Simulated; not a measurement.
# H5Cs2HgBe2, LDA: a self-consistent calculation at fixed positions

Program: an electronic-structure code (development build), plane waves with its own PAW datasets. The cell is a crystal's, with a point defect. It was generated, and needn't be a real material.

## Input

Lengths are in Å, energies in eV and positions fractional. Keys for the starting density, mixing and convergence are left out.

```yaml
crystal:
  lattice:
    - [5.416171, -0.003857, 0.033278]
    - [-0.004492, 6.294429, -0.016891]
    - [-2.523249, -0.019404, 7.857162]
  atoms:
    - { symbol: H, position: [0.919914, 0.237896, 0.631572] }
    - { symbol: H, position: [0.060009, 0.757997, 0.352255] }
    - { symbol: Cs, position: [0.210538, 0.754505, 0.774568] }
    - { symbol: Cs, position: [0.820247, 0.211482, 0.245453] }
    - { symbol: H, position: [0.704008, 0.448082, 0.856667] }
    - { symbol: H, position: [0.317008, 0.931988, 0.183443] }
    - { symbol: Hg, position: [0.313324, 0.513527, 0.161812] }
    - { symbol: H, position: [0.692892, 0.05712, 0.833967] }
    - { symbol: Be, position: [0.755389, 0.233572, 0.766302] }
    - { symbol: Be, position: [0.279522, 0.750614, 0.233716] }
kpoints:
  mp_grid: { grid: [4, 3, 3], shift: [0.0, 0.0, 0.0] }
magnetization:
  spin_polarized: false
scf:
  occupations: { method: fermi_dirac }
  lower_state_search: "off"
hamiltonian:
  pseudopotentials: { kind: paw }
  xc: lda
basis:
  ecutwfc: 420
```

## Result

- Free energy: -24781.3534 eV per cell, -2478.1353 eV per atom (its zero depends on the PAW datasets)
- Energy extrapolated to zero smearing: -24781.3009 eV per cell
- Valence electrons: 47
- k-points at the start of the run: 19
- Spin: not polarised

Electrons near each atom are the smooth valence density's integral over a sphere (radii in Å: H 0.66, Cs 1.40, Hg 1.40, Be 1.31). The spheres may overlap, only waves up to 11 Å⁻¹ are summed, and the values aren't ionic charges.

| Atom | Electrons |
|---|---|
| H 1 | 0.60 |
| H 2 | 0.56 |
| Cs 3 | 6.66 |
| Cs 4 | 6.67 |
| H 5 | 0.60 |
| H 6 | 0.71 |
| Hg 7 | 18.87 |
| H 8 | 0.70 |
| Be 9 | 1.92 |
| Be 10 | 4.68 |

Long-wave Fourier components of the smooth valence density, as its integral over the cell times exp(-iG·r), in electrons:

| h k l | d, Å | Re | Im |
|---|---|---|---|
| 0 0 1 | 7.872 | 11.7 | -15.1 |
| 0 1 0 | 6.294 | -14.8 | 1.55 |
| 1 0 0 | 5.167 | -1.94 | -14.7 |
| 1 0 -1 | 5.074 | 2.95 | -12.7 |
| 0 1 -1 | 4.929 | -3.31 | -10.9 |
| 0 1 1 | 4.903 | -13.5 | 13.5 |
| 1 -1 0 | 4.000 | -7.40 | 15.6 |
| 1 1 0 | 3.988 | 19.4 | 12.6 |
| 1 1 -1 | 3.951 | -4.86 | 12.4 |
| 1 -1 -1 | 3.949 | -13.4 | 11.5 |
| 0 0 2 | 3.936 | -19.1 | -11.3 |
| 1 0 1 | 3.825 | -12.0 | -3.10 |
| 1 0 -2 | 3.714 | 12.2 | 1.18 |
| 0 1 -2 | 3.345 | 4.94 | -12.1 |

This state isn't known to be the ground state.
